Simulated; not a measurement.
# GeRb2Cl6, r2SCAN: a self-consistent calculation at fixed positions

Program: an electronic-structure code (development build), plane waves with its own PAW datasets. The cell is a known structure type with other elements put in, then strained and with its atoms displaced. It was generated, and needn't be a real material.

## Input

Lengths are in Å, energies in eV and positions fractional. Keys for the starting density, mixing and convergence are left out.

```yaml
crystal:
  lattice:
    - [0.010198, 4.794978, 4.844516]
    - [5.0129, -0.041088, 4.895802]
    - [5.09682, 4.930184, -0.125008]
  atoms:
    - { symbol: Ge, position: [0.999996, 0.002426, 0.985963] }
    - { symbol: Rb, position: [0.239824, 0.255318, 0.245203] }
    - { symbol: Rb, position: [0.728097, 0.761944, 0.760818] }
    - { symbol: Cl, position: [0.759539, 0.234738, 0.258545] }
    - { symbol: Cl, position: [0.245987, 0.767824, 0.235685] }
    - { symbol: Cl, position: [0.264182, 0.763325, 0.746797] }
    - { symbol: Cl, position: [0.76504, 0.228364, 0.753902] }
    - { symbol: Cl, position: [0.267868, 0.206838, 0.776642] }
    - { symbol: Cl, position: [0.753124, 0.761424, 0.269618] }
kpoints:
  mp_grid: { grid: [3, 3, 3], shift: [0.5, 0.0, 0.5] }
magnetization:
  spin_polarized: false
scf:
  occupations: { method: fermi_dirac }
  lower_state_search: "off"
hamiltonian:
  pseudopotentials: { kind: paw }
  xc: r2scan
basis:
  ecutwfc: 500
```

## Result

- Free energy: -17373.9352 eV per cell, -1930.4372 eV per atom (its zero depends on the PAW datasets)
- Energy extrapolated to zero smearing: -17373.9351 eV per cell
- Valence electrons: 74
- k-points at the start of the run: 14
- Spin: not polarised

Electrons near each atom are the smooth valence density's integral over a sphere (radii in Å: Ge 1.40, Rb 1.40, Cl 1.28). The spheres may overlap, only waves up to 11 Å⁻¹ are summed, and the values aren't ionic charges.

| Atom | Electrons |
|---|---|
| Ge 1 | 12.81 |
| Rb 2 | 7.46 |
| Rb 3 | 7.46 |
| Cl 4 | 6.18 |
| Cl 5 | 6.20 |
| Cl 6 | 6.21 |
| Cl 7 | 6.21 |
| Cl 8 | 6.23 |
| Cl 9 | 6.19 |

Long-wave Fourier components of the smooth valence density, as the integral over the cell of the density times exp(-iG·r), in electrons:

| h k l | d, Å | Re | Im |
|---|---|---|---|
| 0 0 1 | 5.853 | 13.3 | 0.91 |
| 0 1 0 | 5.725 | 16.9 | 0.08 |
| 1 1 1 | 5.657 | 13.5 | 0.54 |
| 1 0 0 | 5.641 | 11.6 | -0.08 |
| 0 1 1 | 5.049 | 9.50 | 1.92 |
| 1 1 0 | 4.930 | 9.65 | -2.14 |
| 1 0 1 | 4.880 | 9.42 | -3.26 |
| 1 0 -1 | 3.553 | 11.4 | -0.48 |
| 1 1 2 | 3.542 | 11.2 | 0.13 |
| 0 1 -1 | 3.532 | 12.1 | -3.10 |
| 1 2 1 | 3.502 | 11.9 | 1.27 |
| 1 -1 0 | 3.477 | 11.3 | 1.41 |
| 2 1 1 | 3.408 | 11.3 | 2.35 |
| 0 1 2 | 3.067 | 7.40 | 1.78 |

This state isn't known to be the ground state.
